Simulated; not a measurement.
# PtC6N6Rb2, PBE: a self-consistent calculation at fixed positions

Program: an electronic-structure code (development build), plane waves with its own PAW datasets. The cell is a known structure type with other elements put in, at an estimated volume. It was generated, and needn't be a real material.

## Input

Lengths are in Å, energies in eV and positions fractional. Keys for the starting density, mixing and convergence are left out.

```yaml
crystal:
  lattice:
    - [3.815533, 6.608694, 0.0]
    - [-3.815533, 6.608694, 0.0]
    - [0.0, 0.0, 6.87599]
  atoms:
    - { symbol: Pt, position: [0.0, 0.0, 0.0] }
    - { symbol: C, position: [0.2222, 0.0, 0.1748] }
    - { symbol: C, position: [0.7778, 0.2222, 0.1748] }
    - { symbol: C, position: [0.0, 0.7778, 0.1748] }
    - { symbol: C, position: [0.7778, 0.0, 0.8252] }
    - { symbol: C, position: [0.0, 0.2222, 0.8252] }
    - { symbol: C, position: [0.2222, 0.7778, 0.8252] }
    - { symbol: "N", position: [0.346, 0.0, 0.2753] }
    - { symbol: "N", position: [0.654, 0.346, 0.2753] }
    - { symbol: "N", position: [0.0, 0.654, 0.2753] }
    - { symbol: "N", position: [0.654, 0.0, 0.7247] }
    - { symbol: "N", position: [0.0, 0.346, 0.7247] }
    - { symbol: "N", position: [0.346, 0.654, 0.7247] }
    - { symbol: Rb, position: [0.33333, 0.33334, 0.5] }
    - { symbol: Rb, position: [0.66667, 0.66666, 0.5] }
kpoints:
  mp_grid: { grid: [3, 3, 3], shift: [0.0, 0.0, 0.5] }
magnetization:
  spin_polarized: false
scf:
  occupations: { method: fermi_dirac }
  lower_state_search: "off"
hamiltonian:
  pseudopotentials: { kind: paw }
  xc: pbe
basis:
  ecutwfc: 420
```

## Result

- Free energy: -22866.7716 eV per cell, -1524.4514 eV per atom (its zero depends on the PAW datasets)
- Energy extrapolated to zero smearing: -22866.7716 eV per cell
- Valence electrons: 90
- k-points at the start of the run: 7
- Spin: not polarised

Electrons near each atom are the smooth valence density's integral over a sphere (radii in Å: Pt 1.40, C 1.06, N 1.02, Rb 1.40). The spheres may overlap, only waves up to 11 Å⁻¹ are summed, and the values aren't ionic charges.

| Atom | Electrons |
|---|---|
| Pt 1 | 17.46 |
| C 2 | 4.58 |
| C 3 | 4.58 |
| C 4 | 4.58 |
| C 5 | 4.58 |
| C 6 | 4.58 |
| C 7 | 4.58 |
| N 8 | 5.26 |
| N 9 | 5.26 |
| N 10 | 5.26 |
| N 11 | 5.26 |
| N 12 | 5.26 |
| N 13 | 5.26 |
| Rb 14 | 7.47 |
| Rb 15 | 7.47 |

Long-wave Fourier components of the smooth valence density, as its integral over the cell times exp(-iG·r), in electrons:

| h k l | d, Å | Re | Im |
|---|---|---|---|
| 0 0 1 | 6.876 | 6.26 | 0.00 |
| 1 1 0 | 6.609 | 16.7 | 0.00 |
| 0 1 0 | 6.609 | 16.7 | 0.00 |
| 1 0 0 | 6.609 | 16.7 | 0.00 |
| 0 1 1 | 4.765 | 24.7 | 0.00 |
| 0 1 -1 | 4.765 | 24.7 | 0.00 |
| 1 0 1 | 4.765 | 24.7 | 0.00 |
| 1 0 -1 | 4.765 | 24.7 | 0.00 |
| 1 1 1 | 4.765 | 24.7 | 0.00 |
| 1 1 -1 | 4.765 | 24.7 | 0.00 |
| 1 2 0 | 3.816 | 8.51 | 0.00 |
| 1 -1 0 | 3.816 | 8.51 | 0.00 |
| 2 1 0 | 3.816 | 8.51 | 0.00 |
| 0 0 2 | 3.438 | -8.32 | 0.00 |

This state isn't known to be the ground state.
